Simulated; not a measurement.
# LiCl, Hartree-Fock: a self-consistent calculation at fixed positions

Program: an electronic-structure code (development build), plane waves with its own PAW datasets. The cell is a known structure type with other elements put in, at an estimated volume. It was generated, and needn't be a real material.

## Input

Lengths are in Å, energies in eV and positions fractional. Keys for the starting density, mixing and convergence are left out.

```yaml
crystal:
  lattice:
    - [0.0, 2.655796, 2.655796]
    - [2.655796, 0.0, 2.655796]
    - [2.655796, 2.655796, 0.0]
  atoms:
    - { symbol: Li, position: [0.0, 0.0, 0.0] }
    - { symbol: Cl, position: [0.5, 0.5, 0.5] }
kpoints:
  mp_grid: { grid: [4, 4, 4], shift: [0, 0, 0] }
magnetization:
  spin_polarized: false
scf:
  occupations: { method: fermi_dirac, width: 0.1357 }
hamiltonian:
  pseudopotentials: { kind: paw }
  xc: hf
basis:
  ecutwfc: 420
```

## Result

The hybrid ran on the mesh above. Its free energy and density were then corrected to a 6×6×6 mesh, by adding the change that a PBE run showed between the two meshes.

- Free energy: -1272.1394 eV per cell, -636.0697 eV per atom (its zero depends on the PAW datasets)
- Valence electrons: 10
- k-points at the start of the run: 8
- Spin: not polarised

Electrons near each atom are the smooth valence density's integral over a sphere (radii in Å: Li 1.40, Cl 1.28). The spheres may overlap, only waves up to 11 Å⁻¹ are summed, and the values aren't ionic charges.

| Atom | Electrons |
|---|---|
| Li 1 | 2.46 |
| Cl 2 | 6.29 |

Long-wave Fourier components of the smooth valence density, as its integral over the cell times exp(-iG·r), in electrons:

| h k l | d, Å | Re | Im |
|---|---|---|---|
| 0 1 0 | 3.067 | -1.86 | 0.00 |
| 1 0 0 | 3.067 | -1.86 | 0.00 |
| 1 1 1 | 3.067 | -1.86 | 0.00 |
| 0 0 1 | 3.067 | -1.86 | 0.00 |
| 0 1 1 | 2.656 | 4.60 | 0.00 |
| 1 0 1 | 2.656 | 4.60 | 0.00 |
| 1 1 0 | 2.656 | 4.60 | 0.00 |
| 1 -1 0 | 1.878 | 2.48 | 0.00 |
| 1 2 1 | 1.878 | 2.48 | 0.00 |
| 2 1 1 | 1.878 | 2.48 | 0.00 |
| 0 1 -1 | 1.878 | 2.48 | 0.00 |
| 1 0 -1 | 1.878 | 2.48 | 0.00 |
| 1 1 2 | 1.878 | 2.48 | 0.00 |
| 0 2 1 | 1.601 | 0.93 | 0.00 |

This state isn't known to be the ground state.
